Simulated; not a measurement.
# Se2Na2Cu2PtF6Zn, PBE: a self-consistent calculation at fixed positions

Program: an electronic-structure code (development build), plane waves with its own PAW datasets. The cell is a stack of two films. It was generated, and needn't be a real material.

## Input

Lengths are in Å, energies in eV and positions fractional. Keys for the starting density, mixing and convergence are left out.

```yaml
crystal:
  lattice:
    - [6.246317, 0.018652, -0.002946]
    - [-0.013827, -4.642001, 0.049137]
    - [-0.004075, -0.091687, 8.572359]
  atoms:
    - { symbol: Se, position: [0.223094, 0.344901, 0.36829] }
    - { symbol: Se, position: [0.766774, 0.813141, 0.130366] }
    - { symbol: Na, position: [0.642843, 0.340049, 0.369292] }
    - { symbol: Na, position: [0.341515, 0.834612, 0.115224] }
    - { symbol: Cu, position: [0.005884, 0.366078, 0.115648] }
    - { symbol: Cu, position: [0.996605, 0.832314, 0.373098] }
    - { symbol: Pt, position: [0.964875, 0.843945, 0.646134] }
    - { symbol: F, position: [0.943202, 0.726325, 0.849489] }
    - { symbol: F, position: [0.794244, 0.118945, 0.695328] }
    - { symbol: F, position: [0.676102, 0.63987, 0.593568] }
    - { symbol: F, position: [0.451591, 0.449076, 0.870243] }
    - { symbol: F, position: [0.159862, 0.562888, 0.615818] }
    - { symbol: F, position: [0.293875, 0.991206, 0.690078] }
    - { symbol: Zn, position: [0.465099, 0.334081, 0.651157] }
kpoints:
  mp_grid: { grid: [3, 4, 2], shift: [0.0, 0.0, 0.0] }
magnetization:
  spin_polarized: false
scf:
  occupations: { method: fermi_dirac }
  lower_state_search: "off"
hamiltonian:
  pseudopotentials: { kind: paw }
  xc: pbe
basis:
  ecutwfc: 420
```

## Result

- Free energy: -47848.1898 eV per cell, -3417.7278 eV per atom (its zero depends on the PAW datasets)
- Energy extrapolated to zero smearing: -47848.0996 eV per cell
- Valence electrons: 160
- k-points at the start of the run: 14
- Spin: not polarised

Electrons near each atom are the smooth valence density's integral over a sphere (radii in Å: Se 1.40, Na 1.40, Cu 1.40, Pt 1.40, F 0.96, Zn 1.40). The spheres may overlap, only waves up to 11 Å⁻¹ are summed, and the values aren't ionic charges.

| Atom | Electrons |
|---|---|
| Se 1 | 14.95 |
| Se 2 | 14.90 |
| Na 3 | 8.36 |
| Na 4 | 8.24 |
| Cu 5 | 18.10 |
| Cu 6 | 18.45 |
| Pt 7 | 18.15 |
| F 8 | 6.76 |
| F 9 | 6.88 |
| F 10 | 6.68 |
| F 11 | 6.65 |
| F 12 | 6.85 |
| F 13 | 6.65 |
| Zn 14 | 11.40 |

Long-wave Fourier components of the smooth valence density, as its integral over the cell times exp(-iG·r), in electrons:

| h k l | d, Å | Re | Im |
|---|---|---|---|
| 0 0 1 | 8.571 | -21.9 | -5.15 |
| 1 0 0 | 6.246 | 34.9 | 1.12 |
| 1 0 -1 | 5.050 | -2.77 | 23.3 |
| 1 0 1 | 5.046 | -4.22 | -8.07 |
| 0 1 0 | 4.641 | -8.66 | 14.2 |
| 0 0 2 | 4.285 | -15.5 | -29.8 |
| 0 1 1 | 4.118 | -6.18 | 5.61 |
| 0 1 -1 | 4.045 | 0.93 | -3.18 |
| 1 -1 0 | 3.736 | 28.2 | -15.4 |
| 1 1 0 | 3.715 | -5.30 | 34.7 |
| 1 0 -2 | 3.535 | -12.9 | 3.62 |
| 1 0 2 | 3.532 | 10.1 | -4.31 |
| 1 -1 -1 | 3.447 | -35.7 | 18.6 |
| 1 1 1 | 3.429 | -30.4 | -8.80 |

This state isn't known to be the ground state.
